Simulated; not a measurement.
# Ga4Au4, PBEsol: a self-consistent calculation at fixed positions

Program: an electronic-structure code (development build), plane waves with its own PAW datasets. The cell is a known structure type with other elements put in, at an estimated volume. It was generated, and needn't be a real material.

## Input

Lengths are in Å, energies in eV and positions fractional. Keys for the starting density, mixing and convergence are left out.

```yaml
crystal:
  lattice:
    - [5.285642, 0.0, 0.0]
    - [0.057198, 5.285332, 0.0]
    - [0.057198, 0.056576, 5.28503]
  atoms:
    - { symbol: Ga, position: [0.0, 0.0, 0.0] }
    - { symbol: Ga, position: [0.5, 0.5, 0.0] }
    - { symbol: Ga, position: [0.0, 0.5, 0.5] }
    - { symbol: Ga, position: [0.5, 0.0, 0.5] }
    - { symbol: Au, position: [0.5, 0.5, 0.5] }
    - { symbol: Au, position: [0.0, 0.0, 0.5] }
    - { symbol: Au, position: [0.5, 0.0, 0.0] }
    - { symbol: Au, position: [0.0, 0.5, 0.0] }
kpoints:
  mp_grid: { grid: [4, 4, 4], shift: [0.0, 0.0, 0.0] }
magnetization:
  spin_polarized: false
scf:
  occupations: { method: cold, width: 0.0742 }
  lower_state_search: "off"
hamiltonian:
  pseudopotentials: { kind: paw }
  xc: pbesol
basis:
  ecutwfc: 420
```

## Result

- Free energy: -67002.3730 eV per cell, -8375.2966 eV per atom (its zero depends on the PAW datasets)
- Energy extrapolated to zero smearing: -67002.3725 eV per cell
- Valence electrons: 128
- k-points at the start of the run: 13
- Spin: not polarised

Electrons near each atom are the smooth valence density's integral over a sphere (radii in Å: Ga 1.40, Au 1.40). The spheres may overlap, only waves up to 11 Å⁻¹ are summed, and the values aren't ionic charges.

| Atom | Electrons |
|---|---|
| Ga 1 | 12.16 |
| Ga 2 | 12.16 |
| Ga 3 | 12.16 |
| Ga 4 | 12.16 |
| Au 5 | 17.98 |
| Au 6 | 17.98 |
| Au 7 | 17.98 |
| Au 8 | 17.98 |

Long-wave Fourier components of the smooth valence density, as the integral over the cell of the density times exp(-iG·r), in electrons:

| h k l | d, Å | Re | Im |
|---|---|---|---|
| 1 1 1 | 3.084 | -11.2 | 0.00 |
| 1 -1 1 | 3.041 | -10.9 | 0.00 |
| 1 1 -1 | 3.041 | -10.9 | 0.00 |
| 1 -1 -1 | 3.041 | -10.9 | 0.00 |
| 0 0 2 | 2.643 | 74.7 | 0.00 |
| 2 0 0 | 2.643 | 74.7 | 0.00 |
| 0 2 0 | 2.643 | 74.7 | 0.00 |
| 2 0 2 | 1.879 | 51.5 | 0.00 |
| 0 2 2 | 1.879 | 51.5 | 0.00 |
| 2 2 0 | 1.879 | 51.5 | 0.00 |
| 2 -2 0 | 1.859 | 50.8 | 0.00 |
| 0 2 -2 | 1.859 | 50.8 | 0.00 |
| 2 0 -2 | 1.859 | 50.8 | 0.00 |

This state isn't known to be the ground state.
